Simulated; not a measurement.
# Sn2Zr6, LDA: a self-consistent calculation at fixed positions

Program: an electronic-structure code (development build), plane waves with its own PAW datasets. The cell is strained, with displaced atoms. It was generated, and needn't be a real material.

## Input

Lengths are in Å, energies in eV and positions fractional. Keys for the starting density, mixing and convergence are left out.

```yaml
crystal:
  lattice:
    - [5.89868, -0.033602, -0.081239]
    - [-0.033602, 5.716018, 0.029567]
    - [-0.081239, 0.029567, 5.806548]
  atoms:
    - { symbol: Sn, position: [0.051664, 0.997358, 0.086099] }
    - { symbol: Sn, position: [0.46973, 0.496111, 0.486584] }
    - { symbol: Zr, position: [0.253417, 0.004596, 0.467755] }
    - { symbol: Zr, position: [0.548671, 0.780233, 0.018039] }
    - { symbol: Zr, position: [0.758128, 0.015261, 0.475261] }
    - { symbol: Zr, position: [0.446569, 0.270748, 0.980622] }
    - { symbol: Zr, position: [0.047091, 0.485079, 0.690823] }
    - { symbol: Zr, position: [0.974603, 0.445901, 0.213814] }
kpoints:
  mp_grid: { grid: [3, 3, 3], shift: [0.0, 0.5, 0.5] }
magnetization:
  spin_polarized: false
scf:
  occupations: { method: cold, width: 0.1371 }
  lower_state_search: "off"
hamiltonian:
  pseudopotentials: { kind: paw }
  xc: lda
basis:
  ecutwfc: 420
```

## Result

- Free energy: -36223.4684 eV per cell, -4527.9336 eV per atom (its zero depends on the PAW datasets)
- Energy extrapolated to zero smearing: -36223.4657 eV per cell
- Valence electrons: 100
- k-points at the start of the run: 14
- Spin: not polarised

Electrons near each atom are the smooth valence density's integral over a sphere (radii in Å: Sn 1.40, Zr 1.40). The spheres may overlap, only waves up to 11 Å⁻¹ are summed, and the values aren't ionic charges.

| Atom | Electrons |
|---|---|
| Sn 1 | 12.63 |
| Sn 2 | 12.40 |
| Zr 3 | 10.21 |
| Zr 4 | 9.99 |
| Zr 5 | 10.03 |
| Zr 6 | 10.08 |
| Zr 7 | 10.05 |
| Zr 8 | 10.11 |

Long-wave Fourier components of the smooth valence density, as its integral over the cell times exp(-iG·r), in electrons:

| h k l | d, Å | Re | Im |
|---|---|---|---|
| 1 0 0 | 5.897 | 0.35 | -7.73 |
| 0 0 1 | 5.805 | -2.83 | -11.0 |
| 0 1 0 | 5.715 | 1.16 | -5.60 |
| 1 0 -1 | 4.195 | 0.12 | 4.90 |
| 1 -1 0 | 4.128 | 8.74 | 3.55 |
| 0 1 1 | 4.093 | 4.77 | -6.71 |
| 1 1 0 | 4.081 | 0.22 | -2.47 |
| 1 0 1 | 4.081 | 3.80 | -4.81 |
| 0 1 -1 | 4.052 | 5.05 | 8.60 |
| 1 -1 -1 | 3.407 | 4.68 | 0.00 |
| 1 1 -1 | 3.357 | 1.94 | 0.66 |
| 1 -1 1 | 3.322 | 1.70 | -8.16 |
| 1 1 1 | 3.320 | -12.8 | -10.1 |
| 2 0 0 | 2.948 | 22.1 | -2.20 |

This state isn't known to be the ground state.
